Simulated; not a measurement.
# Ta2Al6, PBE with spin-orbit coupling: a self-consistent calculation at fixed positions

Program: an electronic-structure code (development build), plane waves with its own PAW datasets. The cell is strained, with displaced atoms. It was generated, and needn't be a real material.

## Input

Lengths are in Å, energies in eV and positions fractional. Keys for the starting density, mixing and convergence are left out.

```yaml
crystal:
  lattice:
    - [-1.988953, 5.781376, 4.288964]
    - [3.972582, 0.003752, -0.007458]
    - [1.996458, 2.044011, -4.443306]
  atoms:
    - { symbol: Ta, position: [0.248503, 0.497141, 0.242968] }
    - { symbol: Ta, position: [0.751758, 0.485435, 0.769032] }
    - { symbol: Al, position: [0.997198, 0.011485, 0.004431] }
    - { symbol: Al, position: [0.511326, 0.978819, 0.506178] }
    - { symbol: Al, position: [0.380411, 0.231867, 0.872828] }
    - { symbol: Al, position: [0.875248, 0.23787, 0.389829] }
    - { symbol: Al, position: [0.131363, 0.750091, 0.624451] }
    - { symbol: Al, position: [0.626685, 0.755864, 0.121466] }
kpoints:
  mp_grid: { grid: [3, 5, 4], shift: [0.5, 0.0, 0.5] }
magnetization:
  noncollinear: true
  spin_orbit: true
scf:
  occupations: { method: fermi_dirac }
hamiltonian:
  pseudopotentials: { kind: paw_fr }
  xc: pbe
basis:
  ecutwfc: 420
```

## Result

- Free energy: -23136.6984 eV per cell, -2892.0873 eV per atom (its zero depends on the PAW datasets)
- Energy extrapolated to zero smearing: -23136.6648 eV per cell
- Valence electrons: 44
- k-points at the start of the run: 30
- Spin: spinor wavefunctions, with every site's spin moment under 0.01 μB

Electrons near each atom are the smooth valence density's integral over a sphere (radii in Å: Ta 1.40, Al 1.40). The spheres may overlap, only waves up to 11 Å⁻¹ are summed, and the values aren't ionic charges.

| Atom | Electrons |
|---|---|
| Ta 1 | 11.14 |
| Ta 2 | 11.21 |
| Al 3 | 2.27 |
| Al 4 | 2.22 |
| Al 5 | 2.20 |
| Al 6 | 2.18 |
| Al 7 | 2.17 |
| Al 8 | 2.21 |

Long-wave Fourier components of the smooth valence density, as its integral over the cell times exp(-iG·r), in electrons:

| h k l | d, Å | Re | Im |
|---|---|---|---|
| 1 0 0 | 7.045 | 0.14 | 0.21 |
| 0 0 1 | 4.783 | 1.53 | 0.12 |
| 1 0 -1 | 4.398 | 15.6 | 0.76 |
| 1 0 1 | 3.626 | -14.2 | 0.50 |
| 1 -1 -1 | 3.626 | -14.3 | 0.25 |
| 0 1 0 | 3.615 | -13.8 | -0.82 |
| 2 0 0 | 3.522 | -13.8 | -0.09 |
| 0 1 1 | 3.489 | -0.60 | -0.13 |
| 1 -1 0 | 3.479 | -0.81 | 0.31 |
| 2 0 -1 | 3.163 | -0.75 | 0.03 |
| 2 -1 -1 | 3.011 | 0.47 | 0.25 |
| 1 1 0 | 3.006 | 0.36 | -0.08 |
| 1 1 1 | 2.789 | 11.2 | 0.17 |
| 2 -1 0 | 2.784 | 11.2 | -0.61 |

This state isn't known to be the ground state.
